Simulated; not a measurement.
# Gd4Pt6Si4, PBE: a self-consistent calculation at fixed positions

Program: an electronic-structure code (development build), plane waves with its own PAW datasets. The cell is a known structure type with other elements put in, then strained and with its atoms displaced. It was generated, and needn't be a real material.

## Input

Lengths are in Å, energies in eV and positions fractional. Keys for the starting density, mixing and convergence are left out.

```yaml
crystal:
  lattice:
    - [6.69191, -0.110046, 0.013896]
    - [-0.150458, 9.206828, -0.00169]
    - [0.008826, -0.000785, 4.328548]
  atoms:
    - { symbol: Gd, position: [0.371458, 0.150641, 0.017325] }
    - { symbol: Gd, position: [0.578403, 0.842646, 0.999281] }
    - { symbol: Gd, position: [0.890404, 0.312732, 0.928862] }
    - { symbol: Gd, position: [0.107595, 0.664215, 0.990742] }
    - { symbol: Pt, position: [0.186317, 0.411282, 0.492111] }
    - { symbol: Pt, position: [0.820145, 0.584819, 0.470755] }
    - { symbol: Pt, position: [0.695082, 0.055916, 0.536425] }
    - { symbol: Pt, position: [0.254724, 0.92884, 0.513236] }
    - { symbol: Pt, position: [0.012083, 0.006456, 0.008635] }
    - { symbol: Pt, position: [0.468132, 0.479676, 0.990505] }
    - { symbol: Si, position: [0.07084, 0.144498, 0.573387] }
    - { symbol: Si, position: [0.938953, 0.859135, 0.499621] }
    - { symbol: Si, position: [0.594411, 0.356517, 0.546855] }
    - { symbol: Si, position: [0.395682, 0.650483, 0.501517] }
kpoints:
  mp_grid: { grid: [3, 2, 4], shift: [0.5, 0.5, 0.5] }
magnetization:
  spin_polarized: false
scf:
  occupations: { method: fermi_dirac }
  lower_state_search: "off"
hamiltonian:
  pseudopotentials: { kind: paw }
  xc: pbe
basis:
  ecutwfc: 420
```

## Result

- Free energy: -114994.0730 eV per cell, -8213.8624 eV per atom (its zero depends on the PAW datasets)
- Energy extrapolated to zero smearing: -114992.4017 eV per cell
- Valence electrons: 196
- k-points at the start of the run: 12
- Spin: not polarised

Electrons near each atom are the smooth valence density's integral over a sphere (radii in Å: Gd 1.40, Pt 1.40, Si 1.40). The spheres may overlap, only waves up to 11 Å⁻¹ are summed, and the values aren't ionic charges.

| Atom | Electrons |
|---|---|
| Gd 1 | 15.97 |
| Gd 2 | 15.87 |
| Gd 3 | 16.04 |
| Gd 4 | 15.93 |
| Pt 5 | 16.98 |
| Pt 6 | 16.90 |
| Pt 7 | 16.99 |
| Pt 8 | 17.28 |
| Pt 9 | 17.25 |
| Pt 10 | 16.99 |
| Si 11 | 4.00 |
| Si 12 | 3.94 |
| Si 13 | 3.46 |
| Si 14 | 3.34 |

Long-wave Fourier components of the smooth valence density, as its integral over the cell times exp(-iG·r), in electrons:

| h k l | d, Å | Re | Im |
|---|---|---|---|
| 0 1 0 | 9.203 | 6.44 | -2.38 |
| 1 0 0 | 6.689 | 7.86 | -9.77 |
| 1 -1 0 | 5.497 | -3.25 | 0.50 |
| 1 1 0 | 5.329 | -4.10 | 0.12 |
| 0 2 0 | 4.602 | 33.0 | 1.94 |
| 0 0 1 | 4.329 | 16.7 | 8.10 |
| 0 1 -1 | 3.917 | -3.99 | -4.58 |
| 0 1 1 | 3.917 | 7.96 | -0.87 |
| 1 -2 0 | 3.850 | -12.2 | 2.75 |
| 1 2 0 | 3.734 | 7.23 | -8.73 |
| 1 0 1 | 3.641 | -10.8 | -3.55 |
| 1 0 -1 | 3.627 | -3.05 | -7.71 |
| 1 -1 1 | 3.407 | 6.53 | -4.00 |
| 1 -1 -1 | 3.395 | 19.0 | 10.3 |

This state isn't known to be the ground state.
